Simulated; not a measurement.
# P2Mn3K3, PBE: a self-consistent calculation at fixed positions

Program: an electronic-structure code (development build), plane waves with its own PAW datasets. The cell is a known structure type with other elements put in, then strained and with its atoms displaced. It was generated, and needn't be a real material.

## Input

Lengths are in Å, energies in eV and positions fractional. Keys for the starting density, mixing and convergence are left out.

```yaml
crystal:
  lattice:
    - [2.878141, 4.971636, -0.089086]
    - [-2.970904, 5.025193, -0.071622]
    - [0.010638, -3.440038, 6.802823]
  atoms:
    - { symbol: P, position: [0.74211, 0.749456, 0.227641] }
    - { symbol: P, position: [0.26912, 0.255382, 0.770332] }
    - { symbol: Mn, position: [0.513955, 0.498813, 0.995628] }
    - { symbol: Mn, position: [0.991582, 0.495007, 0.999822] }
    - { symbol: Mn, position: [0.495172, 0.998326, 0.0022] }
    - { symbol: K, position: [0.498654, 0.498853, 0.499869] }
    - { symbol: K, position: [0.093134, 0.076298, 0.264909] }
    - { symbol: K, position: [0.901863, 0.909941, 0.724233] }
kpoints:
  mp_grid: { grid: [4, 4, 3], shift: [0.0, 0.5, 0.0] }
magnetization:
  spin_polarized: false
scf:
  occupations: { method: fermi_dirac }
  lower_state_search: "off"
hamiltonian:
  pseudopotentials: { kind: paw }
  xc: pbe
basis:
  ecutwfc: 420
```

## Result

- Free energy: -17818.3462 eV per cell, -2227.2933 eV per atom (its zero depends on the PAW datasets)
- Energy extrapolated to zero smearing: -17818.1074 eV per cell
- Valence electrons: 82
- k-points at the start of the run: 24
- Spin: not polarised

Electrons near each atom are the smooth valence density's integral over a sphere (radii in Å: P 1.39, Mn 1.40, K 1.40). The spheres may overlap, only waves up to 11 Å⁻¹ are summed, and the values aren't ionic charges.

| Atom | Electrons |
|---|---|
| P 1 | 4.79 |
| P 2 | 4.67 |
| Mn 3 | 14.52 |
| Mn 4 | 14.37 |
| Mn 5 | 14.40 |
| K 6 | 7.82 |
| K 7 | 7.88 |
| K 8 | 7.88 |

Long-wave Fourier components of the smooth valence density, as its integral over the cell times exp(-iG·r), in electrons:

| h k l | d, Å | Re | Im |
|---|---|---|---|
| 0 0 1 | 6.747 | 33.1 | 0.14 |
| 0 1 0 | 4.923 | -7.91 | 0.11 |
| 1 1 -1 | 4.887 | -8.39 | -3.00 |
| 1 0 0 | 4.836 | -8.89 | 1.57 |
| 0 1 -1 | 4.566 | -7.34 | 0.42 |
| 1 0 -1 | 4.527 | -6.32 | 1.78 |
| 1 1 0 | 4.424 | -6.54 | -1.81 |
| 1 1 -2 | 3.614 | -8.30 | -3.48 |
| 0 1 1 | 3.569 | -7.78 | -1.34 |
| 1 0 1 | 3.521 | -8.55 | 0.66 |
| 0 0 2 | 3.373 | 23.5 | -0.46 |
| 0 1 -2 | 3.185 | -27.1 | 0.87 |
| 1 0 -2 | 3.182 | -26.5 | 2.00 |
| 1 1 1 | 3.097 | -26.3 | -2.73 |

This state isn't known to be the ground state.
